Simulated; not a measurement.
# CuCrS2, a composed functional: a self-consistent calculation at fixed positions

Program: an electronic-structure code (development build), plane waves with its own PAW datasets. The cell matches entry 9012112 of the Crystallography Open Database, at 1.009 times its volume per atom.

## Input

Lengths are in Å, energies in eV and positions fractional. Keys for the starting density, mixing and convergence are left out.

```yaml
crystal:
  lattice:
    - [1.74151968, 1.00546585, 6.22362609]
    - [-1.74151968, 1.00546585, 6.22362609]
    - [0.0, -2.0109317, 6.22362609]
  atoms:
    - { symbol: Cu, position: [0.1475, 0.1475, 0.1475] }
    - { symbol: Cr, position: [0.0, 0.0, 0.0] }
    - { symbol: S, position: [0.2661, 0.2661, 0.2661] }
    - { symbol: S, position: [0.7417, 0.7417, 0.7417] }
kpoints:
  mp_grid: { grid: [6, 6, 6], shift: [0.0, 0.0, 0.0] }
magnetization:
  spin_polarized: false
scf:
  occupations: { method: gaussian, width: 0.0166 }
  lower_state_search: "off"
hamiltonian:
  pseudopotentials: { kind: paw }
  xc:
    exchange: { pbe: { weight: 1.0, kappa: 0.507, mu: 0.1566 } }
    correlation: pbe
basis:
  ecutwfc: 420
```

## Result

- Free energy: -11725.0057 eV per cell, -2931.2514 eV per atom (its zero depends on the PAW datasets)
- Energy extrapolated to zero smearing: -11725.0050 eV per cell
- Valence electrons: 45
- k-points at the start of the run: 32
- Spin: not polarised

Electrons near each atom are the smooth valence density's integral over a sphere (radii in Å: Cu 1.40, Cr 1.40, S 1.32). The spheres may overlap, only waves up to 11 Å⁻¹ are summed, and the values aren't ionic charges.

| Atom | Electrons |
|---|---|
| Cu 1 | 18.57 |
| Cr 2 | 13.49 |
| S 3 | 5.46 |
| S 4 | 5.47 |

Long-wave Fourier components of the smooth valence density, as its integral over the cell times exp(-iG·r), in electrons:

| h k l | d, Å | Re | Im |
|---|---|---|---|
| 1 1 1 | 6.224 | -1.76 | -6.37 |
| 2 2 2 | 3.112 | 15.7 | 10.5 |
| 1 0 0 | 2.978 | 17.6 | -11.6 |
| 0 0 1 | 2.978 | 17.6 | -11.6 |
| 0 1 0 | 2.978 | 17.6 | -11.6 |
| 1 0 1 | 2.870 | 0.39 | -13.4 |
| 0 1 1 | 2.870 | 0.39 | -13.4 |
| 1 1 0 | 2.870 | 0.39 | -13.4 |
| 2 1 1 | 2.533 | 0.38 | 6.81 |
| 1 1 2 | 2.533 | 0.38 | 6.81 |
| 1 2 1 | 2.533 | 0.38 | 6.81 |
| 1 2 2 | 2.346 | 5.60 | 12.8 |
| 2 1 2 | 2.346 | 5.60 | 12.8 |
| 2 2 1 | 2.346 | 5.60 | 12.8 |

This state isn't known to be the ground state.
